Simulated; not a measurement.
# SO2Ce2, r2SCAN: a self-consistent calculation at fixed positions

Program: an electronic-structure code (development build), plane waves with its own PAW datasets. The cell is a known structure type with other elements put in, then strained and with its atoms displaced. It was generated, and needn't be a real material.

## Input

Lengths are in Å, energies in eV and positions fractional. Keys for the starting density, mixing and convergence are left out.

```yaml
crystal:
  lattice:
    - [3.888664, -0.040368, -0.025824]
    - [-1.979292, 3.344862, -0.021136]
    - [-0.045701, -0.069575, 6.803051]
  atoms:
    - { symbol: S, position: [0.031521, 0.018845, 0.010299] }
    - { symbol: O, position: [0.300804, 0.666527, 0.605558] }
    - { symbol: O, position: [0.678068, 0.335257, 0.388958] }
    - { symbol: Ce, position: [0.3506, 0.698655, 0.279591] }
    - { symbol: Ce, position: [0.659112, 0.32762, 0.716704] }
kpoints:
  mp_grid: { grid: [5, 5, 3], shift: [0.0, 0.5, 0.5] }
magnetization:
  spin_polarized: false
scf:
  occupations: { method: fermi_dirac }
  lower_state_search: "off"
hamiltonian:
  pseudopotentials: { kind: paw }
  xc: r2scan
basis:
  ecutwfc: 500
```

## Result

- Free energy: -15233.2734 eV per cell, -3046.6547 eV per atom (its zero depends on the PAW datasets)
- Energy extrapolated to zero smearing: -15233.1263 eV per cell
- Valence electrons: 42
- k-points at the start of the run: 38
- Spin: not polarised

Electrons near each atom are the smooth valence density's integral over a sphere (radii in Å: S 1.32, O 0.95, Ce 1.40). The spheres may overlap, only waves up to 11 Å⁻¹ are summed, and the values aren't ionic charges.

| Atom | Electrons |
|---|---|
| S 1 | 5.47 |
| O 2 | 5.78 |
| O 3 | 5.78 |
| Ce 4 | 9.45 |
| Ce 5 | 9.42 |

Long-wave Fourier components of the smooth valence density, as its integral over the cell times exp(-iG·r), in electrons:

| h k l | d, Å | Re | Im |
|---|---|---|---|
| 0 0 1 | 6.801 | -7.49 | -0.54 |
| 0 0 2 | 3.401 | -4.97 | -0.60 |
| 1 -1 0 | 3.387 | -8.59 | -1.00 |
| 1 0 0 | 3.325 | -6.62 | -0.69 |
| 0 1 0 | 3.324 | -5.96 | 0.00 |
| 1 -1 -1 | 3.034 | 4.92 | 0.17 |
| 1 -1 1 | 3.030 | 11.2 | 0.13 |
| 1 0 -1 | 3.014 | 8.55 | -0.86 |
| 0 1 -1 | 3.011 | 3.71 | 0.38 |
| 0 1 1 | 2.962 | 10.0 | -1.12 |
| 1 0 1 | 2.962 | 4.18 | 0.10 |
| 1 0 -2 | 2.404 | 9.07 | 0.04 |
| 0 1 -2 | 2.402 | -1.59 | -0.12 |
| 1 -1 -2 | 2.402 | -0.63 | -0.04 |

This state isn't known to be the ground state.
